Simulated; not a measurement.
# CSiSH4Cl2, r2SCAN: a self-consistent calculation at fixed positions

Program: an electronic-structure code (development build), plane waves with its own PAW datasets. The system is an isolated atom, molecule or cluster in a periodic box.

## Input

Lengths are in Å, energies in eV and positions fractional. Keys for the starting density, mixing and convergence are left out.

```yaml
crystal:
  lattice:
    - [13.099015, 0.0, 0.0]
    - [0.0, 13.745251, 0.0]
    - [0.0, 0.0, 13.730224]
  atoms:
    - { symbol: C, position: [0.434867656, 0.412160712, 0.468717887] }
    - { symbol: Si, position: [0.492678987, 0.526786724, 0.456649957] }
    - { symbol: S, position: [0.376559755, 0.404524479, 0.592449657] }
    - { symbol: H, position: [0.480685816, 0.354890471, 0.465038025] }
    - { symbol: H, position: [0.372398883, 0.401920318, 0.417307244] }
    - { symbol: H, position: [0.531052247, 0.545380153, 0.355278874] }
    - { symbol: Cl, position: [0.627601117, 0.532903678, 0.545946284] }
    - { symbol: Cl, position: [0.398775008, 0.645109529, 0.493284278] }
    - { symbol: H, position: [0.461203283, 0.414687182, 0.644721126] }
kpoints:
  mp_grid: { grid: [1, 1, 1], shift: [0.0, 0.0, 0.0] }
magnetization:
  spin_polarized: false
scf:
  occupations: { method: fermi_dirac }
  lower_state_search: "off"
hamiltonian:
  pseudopotentials: { kind: paw }
  xc: r2scan
basis:
  ecutwfc: 500
```

## Result

- Free energy: -4030.8978 eV per cell, -447.8775 eV per atom (its zero depends on the PAW datasets)
- Energy extrapolated to zero smearing: -4030.8978 eV per cell
- Valence electrons: 32
- k-points at the start of the run: 1
- Spin: not polarised

Electrons near each atom are the smooth valence density's integral over a sphere (radii in Å: C 1.06, Si 1.40, S 1.32, H 0.66, Cl 1.28). The spheres may overlap, only waves up to 11 Å⁻¹ are summed, and the values aren't ionic charges.

| Atom | Electrons |
|---|---|
| C 1 | 4.59 |
| Si 2 | 4.23 |
| S 3 | 5.62 |
| H 4 | 1.00 |
| H 5 | 0.86 |
| H 6 | 0.72 |
| Cl 7 | 6.25 |
| Cl 8 | 6.27 |
| H 9 | 0.78 |

Long-wave Fourier components of the smooth valence density, as its integral over the cell times exp(-iG·r), in electrons:

| h k l | d, Å | Re | Im |
|---|---|---|---|
| 0 1 0 | 13.745 | -25.7 | 0.67 |
| 0 0 1 | 13.730 | -28.5 | 2.47 |
| 1 0 0 | 13.099 | -25.0 | -5.74 |
| 0 1 1 | 9.714 | 24.3 | -3.30 |
| 0 1 -1 | 9.714 | 21.2 | 0.87 |
| 1 1 0 | 9.483 | 18.5 | 2.60 |
| 1 -1 0 | 9.483 | 21.5 | 3.42 |
| 1 0 1 | 9.478 | 22.6 | 3.82 |
| 1 0 -1 | 9.478 | 21.9 | 6.08 |
| 1 1 1 | 7.803 | -18.0 | -2.04 |
| 1 1 -1 | 7.803 | -15.6 | -1.34 |
| 1 -1 1 | 7.803 | -17.6 | -1.05 |
| 1 -1 -1 | 7.803 | -19.7 | -5.50 |
| 0 2 0 | 6.873 | 11.7 | 0.40 |

This state isn't known to be the ground state.
